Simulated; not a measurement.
# Y2BaOsO5, a composed functional: a self-consistent calculation at fixed positions

Program: an electronic-structure code (development build), plane waves with its own PAW datasets. The cell is a slab in vacuum. It was generated, and needn't be a real material.

## Input

Lengths are in Å, energies in eV and positions fractional. Keys for the starting density, mixing and convergence are left out.

```yaml
crystal:
  lattice:
    - [3.726379, 0.0, 0.0]
    - [1.877709, 6.370776, 0.0]
    - [0.0, 0.0, 21.44451632]
  atoms:
    - { symbol: "Y", position: [0.092228, 0.864221, 0.52745096] }
    - { symbol: "Y", position: [0.757462, 0.508024, 0.43540924] }
    - { symbol: Ba, position: [0.785358, 0.368413, 0.60362827] }
    - { symbol: Os, position: [0.394164, 0.171853, 0.48298263] }
    - { symbol: O, position: [0.366549, 0.324409, 0.39637173] }
    - { symbol: O, position: [0.248926, 0.529309, 0.48802891] }
    - { symbol: O, position: [0.507211, 0.029892, 0.56556841] }
    - { symbol: O, position: [0.516787, 0.903642, 0.4575887] }
    - { symbol: O, position: [0.931356, 0.190055, 0.47414348] }
kpoints:
  mp_grid: { grid: [5, 3, 1], shift: [0.5, 0.5, 0.0] }
magnetization:
  spin_polarized: false
scf:
  occupations: { method: fermi_dirac }
  lower_state_search: "off"
hamiltonian:
  pseudopotentials: { kind: paw }
  xc: { exchange: { b88: 0.89, pbe: 0.11 }, correlation: lyp }
efield:
  axis: 3
  dipole_correction: true
basis:
  ecutwfc: 420
```

## Result

- Free energy: -27939.7249 eV per cell, -3104.4139 eV per atom (its zero depends on the PAW datasets)
- Energy extrapolated to zero smearing: -27939.6548 eV per cell
- Valence electrons: 78
- k-points at the start of the run: 8
- Spin: not polarised

Electrons near each atom are the smooth valence density's integral over a sphere (radii in Å: Y 1.40, Ba 1.40, Os 1.40, O 0.95). The spheres may overlap, only waves up to 11 Å⁻¹ are summed, and the values aren't ionic charges.

| Atom | Electrons |
|---|---|
| Y 1 | 9.12 |
| Y 2 | 9.10 |
| Ba 3 | 7.37 |
| Os 4 | 16.28 |
| O 5 | 5.63 |
| O 6 | 5.75 |
| O 7 | 5.73 |
| O 8 | 5.84 |
| O 9 | 6.05 |

Long-wave Fourier components of the smooth valence density, as its integral over the cell times exp(-iG·r), in electrons:

| h k l | d, Å | Re | Im |
|---|---|---|---|
| 0 0 1 | 21.445 | -71.8 | -2.47 |
| 0 0 2 | 10.722 | 55.8 | 5.66 |
| 0 0 3 | 7.148 | -36.2 | -9.18 |
| 0 1 0 | 6.371 | 2.76 | -17.8 |
| 0 1 1 | 6.107 | -6.08 | 18.8 |
| 0 1 -1 | 6.107 | -2.41 | 12.1 |
| 0 1 2 | 5.477 | 11.4 | -16.0 |
| 0 1 -2 | 5.477 | 4.10 | -3.25 |
| 0 0 4 | 5.361 | 19.2 | 11.9 |
| 0 1 3 | 4.756 | -16.3 | 11.7 |
| 0 1 -3 | 4.756 | -5.80 | -5.28 |
| 0 0 5 | 4.289 | -8.05 | -13.1 |
| 0 1 4 | 4.102 | 18.5 | -7.84 |
| 0 1 -4 | 4.102 | 5.72 | 9.93 |

This state isn't known to be the ground state.
